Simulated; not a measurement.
# HoTm, a composed functional: a self-consistent calculation at fixed positions

Program: an electronic-structure code (development build), plane waves with its own PAW datasets. The cell is a known structure type with other elements put in, at an estimated volume. It was generated, and needn't be a real material.

## Input

Lengths are in Å, energies in eV and positions fractional. Keys for the starting density, mixing and convergence are left out.

```yaml
crystal:
  lattice:
    - [0.0, 2.997791, 2.997791]
    - [2.997791, 0.0, 2.997791]
    - [2.997791, 2.997791, 0.0]
  atoms:
    - { symbol: Ho, position: [0.0, 0.0, 0.0] }
    - { symbol: Tm, position: [0.5, 0.5, 0.5] }
kpoints:
  mp_grid: { grid: [5, 5, 5], shift: [0.0, 0.0, 0.0] }
magnetization:
  spin_polarized: false
scf:
  occupations: { method: fermi_dirac }
  lower_state_search: "off"
hamiltonian:
  pseudopotentials: { kind: paw }
  xc:
    exchange: { pbe: { weight: 1.0, kappa: 1.28, mu: 0.2758 } }
    correlation: { pbe: { weight: 1.0, beta: 0.0845 } }
basis:
  ecutwfc: 420
```

## Result

- Free energy: -24376.8861 eV per cell, -12188.4430 eV per atom (its zero depends on the PAW datasets)
- Energy extrapolated to zero smearing: -24376.4215 eV per cell
- Valence electrons: 44
- k-points at the start of the run: 10
- Spin: not polarised

Electrons near each atom are the smooth valence density's integral over a sphere (radii in Å: Ho 1.40, Tm 1.40). The spheres may overlap, only waves up to 11 Å⁻¹ are summed, and the values aren't ionic charges.

| Atom | Electrons |
|---|---|
| Ho 1 | 19.15 |
| Tm 2 | 21.12 |

Long-wave Fourier components of the smooth valence density, as its integral over the cell times exp(-iG·r), in electrons:

| h k l | d, Å | Re | Im |
|---|---|---|---|
| 0 0 1 | 3.462 | -2.17 | 0.00 |
| 0 1 0 | 3.462 | -2.17 | 0.00 |
| 1 0 0 | 3.462 | -2.17 | 0.00 |
| 1 1 1 | 3.462 | -2.17 | 0.00 |
| 0 1 1 | 2.998 | 29.2 | 0.00 |
| 1 0 1 | 2.998 | 29.2 | 0.00 |
| 1 1 0 | 2.998 | 29.2 | 0.00 |
| 0 1 -1 | 2.120 | 22.5 | 0.00 |
| 1 0 -1 | 2.120 | 22.5 | 0.00 |
| 1 1 2 | 2.120 | 22.5 | 0.00 |
| 1 2 1 | 2.120 | 22.5 | 0.00 |
| 1 -1 0 | 2.120 | 22.5 | 0.00 |
| 2 1 1 | 2.120 | 22.5 | 0.00 |
| 0 1 2 | 1.808 | -2.21 | 0.00 |

This state isn't known to be the ground state.
